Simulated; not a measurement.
# PrSn, r2SCAN: a self-consistent calculation at fixed positions

Program: an electronic-structure code (development build), plane waves with its own PAW datasets. The cell is a known structure type with other elements put in, then strained and with its atoms displaced. It was generated, and needn't be a real material.

## Input

Lengths are in Å, energies in eV and positions fractional. Keys for the starting density, mixing and convergence are left out.

```yaml
crystal:
  lattice:
    - [3.955216, 0.15067, -0.048393]
    - [0.15067, 3.902036, -0.10107]
    - [-0.048393, -0.10107, 3.981422]
  atoms:
    - { symbol: Pr, position: [0.496017, 0.517403, 0.504278] }
    - { symbol: Sn, position: [0.973028, 0.982706, 0.052057] }
kpoints:
  mp_grid: { grid: [5, 5, 5], shift: [0.0, 0.0, 0.0] }
magnetization:
  spin_polarized: false
scf:
  occupations: { method: fermi_dirac }
  lower_state_search: standard
hamiltonian:
  pseudopotentials: { kind: paw }
  xc: r2scan
basis:
  ecutwfc: 500
```

## Result

- Free energy: -12987.3190 eV per cell, -6493.6595 eV per atom (its zero depends on the PAW datasets)
- Energy extrapolated to zero smearing: -12987.1579 eV per cell
- Valence electrons: 27
- k-points at the start of the run: 63
- Spin: not polarised

Electrons near each atom are the smooth valence density's integral over a sphere (radii in Å: Pr 1.40, Sn 1.40). The spheres may overlap, only waves up to 11 Å⁻¹ are summed, and the values aren't ionic charges.

| Atom | Electrons |
|---|---|
| Pr 1 | 10.37 |
| Sn 2 | 12.30 |

Long-wave Fourier components of the smooth valence density, as its integral over the cell times exp(-iG·r), in electrons:

| h k l | d, Å | Re | Im |
|---|---|---|---|
| 0 0 1 | 3.977 | 1.87 | -3.08 |
| 1 0 0 | 3.946 | 2.28 | 1.52 |
| 0 1 0 | 3.890 | 2.43 | 1.93 |
| 1 1 0 | 2.881 | 12.8 | 1.72 |
| 0 1 -1 | 2.853 | 12.2 | 2.86 |
| 1 0 -1 | 2.832 | 11.9 | 3.93 |
| 1 0 1 | 2.771 | 12.4 | -1.20 |
| 0 1 1 | 2.714 | 11.9 | -2.26 |
| 1 -1 0 | 2.671 | 11.8 | 1.07 |
| 1 1 -1 | 2.394 | 1.45 | 3.88 |
| 1 1 1 | 2.277 | 2.56 | 0.10 |
| 1 -1 1 | 2.238 | 2.32 | -1.92 |
| 1 -1 -1 | 2.197 | 2.11 | 1.66 |
| 0 0 2 | 1.988 | 6.46 | -3.23 |

This state isn't known to be the ground state.
